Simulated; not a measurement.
# Ce2Si2Ni2, PBE with spin-orbit coupling: a self-consistent calculation at fixed positions

Program: an electronic-structure code (development build), plane waves with its own PAW datasets. The cell is a known structure type with other elements put in, at an estimated volume. It was generated, and needn't be a real material.

## Input

Lengths are in Å, energies in eV and positions fractional. Keys for the starting density, mixing and convergence are left out.

```yaml
crystal:
  lattice:
    - [4.07966988, 0.0, 0.0]
    - [0.0, 4.07966988, 0.0]
    - [0.0, 0.0, 6.8105678]
  atoms:
    - { symbol: Ce, position: [0.25, 0.25, 0.679], spin: 1, spin_axis: [1.0, 0.0, 0.0] }
    - { symbol: Ce, position: [0.75, 0.75, 0.321], spin: 1, spin_axis: [1.0, 0.0, 0.0] }
    - { symbol: Si, position: [0.25, 0.25, 0.175] }
    - { symbol: Si, position: [0.75, 0.75, 0.825] }
    - { symbol: Ni, position: [0.75, 0.25, 0.0], spin: 2, spin_axis: [1.0, 0.0, 0.0] }
    - { symbol: Ni, position: [0.25, 0.75, 0.0], spin: 2, spin_axis: [1.0, 0.0, 0.0] }
kpoints:
  mp_grid: { grid: [5, 5, 3], shift: [0.0, 0.0, 0.0] }
magnetization:
  noncollinear: true
  spin_orbit: true
scf:
  occupations: { method: fermi_dirac }
hamiltonian:
  pseudopotentials: { kind: paw_fr }
  xc: pbe
basis:
  ecutwfc: 420
```

## Result

- Free energy: -26118.9766 eV per cell, -4353.1628 eV per atom (its zero depends on the PAW datasets)
- Energy extrapolated to zero smearing: -26118.7806 eV per cell
- Valence electrons: 68
- k-points at the start of the run: 18
- Spin: spinor wavefunctions
- Total spin moment of the cell: about (1.8, 0.0, 0.0) μB

Electrons near each atom are the smooth valence density's integral over a sphere (radii in Å: Ce 1.40, Si 1.40, Ni 1.38). The spheres may overlap, only waves up to 11 Å⁻¹ are summed, and the values aren't ionic charges. The spin moments are the program's own, under a smooth weight round each atom that overlaps its neighbours', so an atom can show some of a neighbour's spin and they needn't add up to the total.

| Atom | Electrons | Spin moment (x, y, z), μB |
|---|---|---|
| Ce 1 | 9.37 | 0.59, 0.00, 0.00 |
| Ce 2 | 9.37 | 0.59, 0.00, 0.00 |
| Si 3 | 3.58 | 0.00, 0.00, 0.00 |
| Si 4 | 3.58 | 0.00, 0.00, 0.00 |
| Ni 5 | 17.94 | 0.02, 0.00, 0.00 |
| Ni 6 | 17.94 | 0.02, 0.00, 0.00 |

Long-wave Fourier components of the smooth valence density, as its integral over the cell times exp(-iG·r), in electrons:

| h k l | d, Å | Re | Im |
|---|---|---|---|
| 0 0 1 | 6.811 | 28.4 | 0.00 |
| 0 1 1 | 3.500 | 7.54 | 0.00 |
| 0 1 -1 | 3.500 | -7.54 | 0.00 |
| 1 0 1 | 3.500 | 7.54 | 0.00 |
| 1 0 -1 | 3.500 | -7.54 | 0.00 |
| 0 0 2 | 3.405 | 19.8 | 0.00 |
| 1 1 0 | 2.885 | 16.3 | 0.00 |
| 1 -1 0 | 2.885 | -16.3 | 0.00 |
| 1 1 1 | 2.656 | 28.1 | 0.00 |
| 1 1 -1 | 2.656 | 28.1 | 0.00 |
| 1 -1 1 | 2.656 | -28.1 | 0.00 |
| 1 -1 -1 | 2.656 | -28.1 | 0.00 |
| 0 1 2 | 2.614 | -6.40 | 0.00 |
| 0 1 -2 | 2.614 | 6.40 | 0.00 |

This state isn't known to be the ground state. An open f shell has many self-consistent states, and a run often ends in a higher one.
